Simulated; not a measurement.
# CrKAs2S7, r2SCAN: a self-consistent calculation at fixed positions

Program: an electronic-structure code (development build), plane waves with its own PAW datasets. The cell is a known structure type with other elements put in, then strained and with its atoms displaced. It was generated, and needn't be a real material.

## Input

Lengths are in Å, energies in eV and positions fractional. Keys for the starting density, mixing and convergence are left out.

```yaml
crystal:
  lattice:
    - [4.113286, 4.664318, 0.018828]
    - [4.152184, -4.698873, 0.000547]
    - [0.835617, -0.015462, -6.132452]
  atoms:
    - { symbol: Cr, position: [0.503858, 0.503407, 0.012279] }
    - { symbol: K, position: [0.096561, 0.909199, 0.479994] }
    - { symbol: As, position: [0.055469, 0.353477, 0.899952] }
    - { symbol: As, position: [0.629043, 0.945384, 0.074309] }
    - { symbol: S, position: [0.821549, 0.475127, 0.760818] }
    - { symbol: S, position: [0.53928, 0.199923, 0.223608] }
    - { symbol: S, position: [0.512779, 0.860049, 0.814584] }
    - { symbol: S, position: [0.148992, 0.47898, 0.160076] }
    - { symbol: S, position: [0.31184, 0.380623, 0.711123] }
    - { symbol: S, position: [0.648479, 0.703568, 0.284744] }
    - { symbol: S, position: [0.964934, 0.019596, 0.997059] }
kpoints:
  mp_grid: { grid: [3, 3, 3], shift: [0.5, 0.5, 0.0] }
magnetization:
  spin_polarized: false
scf:
  occupations: { method: fermi_dirac, width: 0.0794 }
  lower_state_search: "off"
hamiltonian:
  pseudopotentials: { kind: paw }
  xc: r2scan
basis:
  ecutwfc: 500
```

## Result

- Free energy: -20994.2656 eV per cell, -1908.5696 eV per atom (its zero depends on the PAW datasets)
- Energy extrapolated to zero smearing: -20994.1750 eV per cell
- Valence electrons: 95
- k-points at the start of the run: 14
- Spin: not polarised

Electrons near each atom are the smooth valence density's integral over a sphere (radii in Å: Cr 1.40, K 1.40, As 1.40, S 1.32). The spheres may overlap, only waves up to 11 Å⁻¹ are summed, and the values aren't ionic charges.

| Atom | Electrons |
|---|---|
| Cr 1 | 13.65 |
| K 2 | 7.81 |
| As 3 | 15.87 |
| As 4 | 15.77 |
| S 5 | 5.69 |
| S 6 | 5.64 |
| S 7 | 5.75 |
| S 8 | 5.73 |
| S 9 | 5.85 |
| S 10 | 5.75 |
| S 11 | 5.73 |

Long-wave Fourier components of the smooth valence density, as its integral over the cell times exp(-iG·r), in electrons:

| h k l | d, Å | Re | Im |
|---|---|---|---|
| 0 1 0 | 6.189 | -6.99 | -3.38 |
| 1 0 0 | 6.142 | -7.61 | 3.65 |
| 0 0 1 | 6.134 | 36.0 | 0.43 |
| 1 -1 0 | 4.681 | 8.16 | 21.5 |
| 0 1 1 | 4.600 | -0.82 | -18.4 |
| 1 0 1 | 4.567 | -3.84 | 20.0 |
| 0 1 -1 | 4.149 | -16.2 | 2.58 |
| 1 0 -1 | 4.144 | -17.5 | -3.12 |
| 1 1 0 | 4.096 | -9.75 | -0.62 |
| 1 -1 -1 | 3.729 | 3.98 | 27.6 |
| 1 -1 1 | 3.715 | -1.46 | 24.1 |
| 1 1 1 | 3.637 | 0.96 | -2.46 |
| 1 1 -1 | 3.215 | -18.9 | 2.57 |
| 0 2 0 | 3.095 | 19.8 | 23.7 |

This state isn't known to be the ground state.
